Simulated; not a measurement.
# Mo2B2, r2SCAN: a self-consistent calculation at fixed positions

Program: an electronic-structure code (development build), plane waves with its own PAW datasets. The cell is a known structure type with other elements put in, at an estimated volume. It was generated, and needn't be a real material.

## Input

Lengths are in Å, energies in eV and positions fractional. Keys for the starting density, mixing and convergence are left out.

```yaml
crystal:
  lattice:
    - [3.241117, 0.0, 0.0]
    - [1.620558, -4.286765, 0.0]
    - [0.0, 0.0, -3.111393]
  atoms:
    - { symbol: Mo, position: [0.146, 0.708, 0.75] }
    - { symbol: Mo, position: [0.854, 0.292, 0.25] }
    - { symbol: B, position: [0.444, 0.112, 0.75] }
    - { symbol: B, position: [0.556, 0.888, 0.25] }
kpoints:
  mp_grid: { grid: [6, 4, 6], shift: [0.5, 0.0, 0.0] }
magnetization:
  spin_polarized: false
scf:
  occupations: { method: fermi_dirac }
  lower_state_search: "off"
hamiltonian:
  pseudopotentials: { kind: paw }
  xc: r2scan
basis:
  ecutwfc: 500
```

## Result

- Free energy: -10250.2568 eV per cell, -2562.5642 eV per atom (its zero depends on the PAW datasets)
- Energy extrapolated to zero smearing: -10250.2240 eV per cell
- Valence electrons: 34
- k-points at the start of the run: 48
- Spin: not polarised

Electrons near each atom are the smooth valence density's integral over a sphere (radii in Å: Mo 1.40, B 1.15). The spheres may overlap, only waves up to 11 Å⁻¹ are summed, and the values aren't ionic charges.

| Atom | Electrons |
|---|---|
| Mo 1 | 12.88 |
| Mo 2 | 12.88 |
| B 3 | 3.22 |
| B 4 | 3.22 |

Long-wave Fourier components of the smooth valence density, as its integral over the cell times exp(-iG·r), in electrons:

| h k l | d, Å | Re | Im |
|---|---|---|---|
| 0 1 0 | 4.287 | -2.24 | 0.00 |
| 1 0 0 | 3.032 | 6.85 | 0.00 |
| 1 1 0 | 3.032 | 6.85 | 0.00 |
| 0 1 1 | 2.518 | -10.7 | 0.00 |
| 0 1 -1 | 2.518 | 10.7 | 0.00 |
| 1 0 1 | 2.171 | 8.34 | 0.00 |
| 1 0 -1 | 2.171 | -8.34 | 0.00 |
| 1 1 1 | 2.171 | -8.34 | 0.00 |
| 1 1 -1 | 2.171 | 8.34 | 0.00 |
| 1 2 0 | 2.144 | -9.63 | 0.00 |
| 1 -1 0 | 2.144 | -9.63 | 0.00 |
| 0 2 0 | 2.143 | -8.18 | 0.00 |
| 1 2 1 | 1.765 | -3.00 | 0.00 |
| 1 2 -1 | 1.765 | 3.00 | 0.00 |

This state isn't known to be the ground state.
